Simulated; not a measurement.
# SnNb2Cl6, LDA: a self-consistent calculation at fixed positions

Program: an electronic-structure code (development build), plane waves with its own PAW datasets. The cell is a known structure type with other elements put in, at an estimated volume. It was generated, and needn't be a real material.

## Input

Lengths are in Å, energies in eV and positions fractional. Keys for the starting density, mixing and convergence are left out.

```yaml
crystal:
  lattice:
    - [0.0, 4.80217, 4.80217]
    - [4.80217, 0.0, 4.80217]
    - [4.80217, 4.80217, 0.0]
  atoms:
    - { symbol: Sn, position: [0.0, 0.0, 0.0] }
    - { symbol: Nb, position: [0.25, 0.25, 0.25] }
    - { symbol: Nb, position: [0.75, 0.75, 0.75] }
    - { symbol: Cl, position: [0.76, 0.24, 0.24] }
    - { symbol: Cl, position: [0.24, 0.76, 0.24] }
    - { symbol: Cl, position: [0.24, 0.76, 0.76] }
    - { symbol: Cl, position: [0.76, 0.24, 0.76] }
    - { symbol: Cl, position: [0.24, 0.24, 0.76] }
    - { symbol: Cl, position: [0.76, 0.76, 0.24] }
kpoints:
  mp_grid: { grid: [3, 3, 3], shift: [0.0, 0.0, 0.0] }
magnetization:
  spin_polarized: false
scf:
  occupations: { method: fermi_dirac, width: 0.0918 }
  lower_state_search: "off"
hamiltonian:
  pseudopotentials: { kind: paw }
  xc: lda
basis:
  ecutwfc: 420
```

## Result

- Free energy: -21023.2498 eV per cell, -2335.9166 eV per atom (its zero depends on the PAW datasets)
- Energy extrapolated to zero smearing: -21022.9858 eV per cell
- Valence electrons: 82
- k-points at the start of the run: 4
- Spin: not polarised

Electrons near each atom are the smooth valence density's integral over a sphere (radii in Å: Sn 1.40, Nb 1.40, Cl 1.28). The spheres may overlap, only waves up to 11 Å⁻¹ are summed, and the values aren't ionic charges.

| Atom | Electrons |
|---|---|
| Sn 1 | 12.89 |
| Nb 2 | 10.87 |
| Nb 3 | 10.87 |
| Cl 4 | 6.22 |
| Cl 5 | 6.22 |
| Cl 6 | 6.22 |
| Cl 7 | 6.22 |
| Cl 8 | 6.22 |
| Cl 9 | 6.22 |

Long-wave Fourier components of the smooth valence density, as its integral over the cell times exp(-iG·r), in electrons:

| h k l | d, Å | Re | Im |
|---|---|---|---|
| 0 0 1 | 5.545 | 13.6 | 0.00 |
| 0 1 0 | 5.545 | 13.6 | 0.00 |
| 1 0 0 | 5.545 | 13.6 | 0.00 |
| 1 1 1 | 5.545 | 13.6 | 0.00 |
| 0 1 1 | 4.802 | 2.21 | 0.00 |
| 1 0 1 | 4.802 | 2.21 | 0.00 |
| 1 1 0 | 4.802 | 2.21 | 0.00 |
| 0 1 -1 | 3.396 | 16.1 | 0.00 |
| 1 0 -1 | 3.396 | 16.1 | 0.00 |
| 1 1 2 | 3.396 | 16.1 | 0.00 |
| 1 2 1 | 3.396 | 16.1 | 0.00 |
| 1 -1 0 | 3.396 | 16.1 | 0.00 |
| 2 1 1 | 3.396 | 16.1 | 0.00 |
| 0 1 2 | 2.896 | 7.39 | 0.00 |

This state isn't known to be the ground state.
